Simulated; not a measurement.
# Cd6Ge3Nb2, a composed functional: a self-consistent calculation at fixed positions

Program: an electronic-structure code (development build), plane waves with its own PAW datasets. The cell is a known structure type with other elements put in, at an estimated volume. It was generated, and needn't be a real material.

## Input

Lengths are in Å, energies in eV and positions fractional. Keys for the starting density, mixing and convergence are left out.

```yaml
crystal:
  lattice:
    - [7.944333, 0.0, 0.0]
    - [-3.972167, 6.879998, 0.0]
    - [0.0, 0.0, 4.276386]
  atoms:
    - { symbol: Cd, position: [0.188, 0.0, 0.0] }
    - { symbol: Cd, position: [0.812, 0.812, 0.0] }
    - { symbol: Cd, position: [0.0, 0.188, 0.0] }
    - { symbol: Ge, position: [0.3775, 0.0, 0.5] }
    - { symbol: Ge, position: [0.6225, 0.6225, 0.5] }
    - { symbol: Ge, position: [0.0, 0.3775, 0.5] }
    - { symbol: Nb, position: [0.3333, 0.6667, 0.0] }
    - { symbol: Nb, position: [0.6667, 0.3333, 0.0] }
    - { symbol: Cd, position: [0.7089, 0.0, 0.5] }
    - { symbol: Cd, position: [0.2911, 0.2911, 0.5] }
    - { symbol: Cd, position: [0.0, 0.7089, 0.5] }
kpoints:
  mp_grid: { grid: [3, 3, 4], shift: [0.0, 0.0, 0.5] }
magnetization:
  spin_polarized: false
scf:
  occupations: { method: fermi_dirac, width: 0.0939 }
  lower_state_search: "off"
hamiltonian:
  pseudopotentials: { kind: paw }
  xc: { exchange: rpw86, correlation: lyp }
basis:
  ecutwfc: 420
```

## Result

- Free energy: -71941.9186 eV per cell, -6540.1744 eV per atom (its zero depends on the PAW datasets)
- Energy extrapolated to zero smearing: -71941.7679 eV per cell
- Valence electrons: 188
- k-points at the start of the run: 8
- Spin: not polarised

Electrons near each atom are the smooth valence density's integral over a sphere (radii in Å: Cd 1.40, Ge 1.40, Nb 1.40). The spheres may overlap, only waves up to 11 Å⁻¹ are summed, and the values aren't ionic charges.

| Atom | Electrons |
|---|---|
| Cd 1 | 19.10 |
| Cd 2 | 19.10 |
| Cd 3 | 19.10 |
| Ge 4 | 13.06 |
| Ge 5 | 13.06 |
| Ge 6 | 13.06 |
| Nb 7 | 10.97 |
| Nb 8 | 10.97 |
| Cd 9 | 18.89 |
| Cd 10 | 18.89 |
| Cd 11 | 18.89 |

Long-wave Fourier components of the smooth valence density, as its integral over the cell times exp(-iG·r), in electrons:

| h k l | d, Å | Re | Im |
|---|---|---|---|
| 1 0 0 | 6.880 | 24.3 | 0.00 |
| 0 1 0 | 6.880 | 24.3 | 0.00 |
| 1 -1 0 | 6.880 | 24.3 | 0.00 |
| 0 0 1 | 4.276 | -16.0 | 0.00 |
| 1 1 0 | 3.972 | -19.2 | -6.50 |
| 2 -1 0 | 3.972 | -19.2 | 6.50 |
| 1 -2 0 | 3.972 | -19.2 | -6.50 |
| 0 1 1 | 3.632 | 15.7 | 0.00 |
| 0 1 -1 | 3.632 | 15.7 | 0.00 |
| 1 0 1 | 3.632 | 15.7 | 0.00 |
| 1 0 -1 | 3.632 | 15.7 | 0.00 |
| 1 -1 1 | 3.632 | 15.7 | 0.00 |
| 1 -1 -1 | 3.632 | 15.7 | 0.00 |
| 2 0 0 | 3.440 | -13.6 | 0.00 |

This state isn't known to be the ground state.
